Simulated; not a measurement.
# S8La4Cu4, a composed functional: a self-consistent calculation at fixed positions

Program: an electronic-structure code (development build), plane waves with its own PAW datasets. The cell is a known structure type with other elements put in, at an estimated volume. It was generated, and needn't be a real material.

## Input

Lengths are in Å, energies in eV and positions fractional. Keys for the starting density, mixing and convergence are left out.

```yaml
crystal:
  lattice:
    - [6.48887, 0.0, 0.0]
    - [0.0, 7.219727, 0.0]
    - [-0.904235, 0.0, 6.801353]
  atoms:
    - { symbol: S, position: [0.58664, 0.27418, 0.00057] }
    - { symbol: S, position: [0.41336, 0.77418, 0.49943] }
    - { symbol: S, position: [0.41336, 0.72582, 0.99943] }
    - { symbol: S, position: [0.58664, 0.22582, 0.50057] }
    - { symbol: La, position: [0.30828, 0.04995, 0.19935] }
    - { symbol: La, position: [0.69172, 0.54995, 0.30065] }
    - { symbol: La, position: [0.69172, 0.95005, 0.80065] }
    - { symbol: La, position: [0.30828, 0.45005, 0.69935] }
    - { symbol: S, position: [0.09587, 0.38951, 0.27735] }
    - { symbol: S, position: [0.90413, 0.88951, 0.22265] }
    - { symbol: S, position: [0.90413, 0.61049, 0.72265] }
    - { symbol: S, position: [0.09587, 0.11049, 0.77735] }
    - { symbol: Cu, position: [0.072, 0.6621, 0.0522] }
    - { symbol: Cu, position: [0.928, 0.1621, 0.4478] }
    - { symbol: Cu, position: [0.928, 0.3379, 0.9478] }
    - { symbol: Cu, position: [0.072, 0.8379, 0.5522] }
kpoints:
  mp_grid: { grid: [3, 3, 3], shift: [0.5, 0.0, 0.5] }
magnetization:
  spin_polarized: false
scf:
  occupations: { method: gaussian, width: 0.0299 }
  lower_state_search: "off"
hamiltonian:
  pseudopotentials: { kind: paw }
  xc: { exchange: r2scan, correlation: pbe }
basis:
  ecutwfc: 500
```

## Result

- Free energy: -58853.6543 eV per cell, -3678.3534 eV per atom (its zero depends on the PAW datasets)
- Energy extrapolated to zero smearing: -58853.6543 eV per cell
- Valence electrons: 168
- k-points at the start of the run: 10
- Spin: not polarised

Electrons near each atom are the smooth valence density's integral over a sphere (radii in Å: S 1.32, La 1.40, Cu 1.40). The spheres may overlap, only waves up to 11 Å⁻¹ are summed, and the values aren't ionic charges.

| Atom | Electrons |
|---|---|
| S 1 | 5.54 |
| S 2 | 5.54 |
| S 3 | 5.54 |
| S 4 | 5.54 |
| La 5 | 8.19 |
| La 6 | 8.19 |
| La 7 | 8.19 |
| La 8 | 8.19 |
| S 9 | 5.50 |
| S 10 | 5.50 |
| S 11 | 5.50 |
| S 12 | 5.50 |
| Cu 13 | 18.63 |
| Cu 14 | 18.63 |
| Cu 15 | 18.63 |
| Cu 16 | 18.63 |

Long-wave Fourier components of the smooth valence density, as its integral over the cell times exp(-iG·r), in electrons:

| h k l | d, Å | Re | Im |
|---|---|---|---|
| 1 0 0 | 6.432 | 51.0 | 0.00 |
| 0 1 1 | 4.951 | -25.6 | 0.00 |
| 0 1 -1 | 4.951 | -25.6 | 0.00 |
| 1 1 0 | 4.803 | 19.9 | 0.00 |
| 1 -1 0 | 4.803 | -19.9 | 0.00 |
| 1 1 -1 | 4.119 | -19.0 | 0.00 |
| 1 -1 -1 | 4.119 | -19.0 | 0.00 |
| 1 1 1 | 3.753 | -34.8 | 0.00 |
| 1 -1 1 | 3.753 | -34.8 | 0.00 |
| 0 2 0 | 3.610 | -22.3 | 0.00 |
| 0 0 2 | 3.401 | 33.9 | 0.00 |
| 2 0 0 | 3.216 | 33.9 | 0.00 |
| 0 2 1 | 3.189 | -15.6 | 0.00 |
| 0 2 -1 | 3.189 | 15.6 | 0.00 |

This state isn't known to be the ground state.
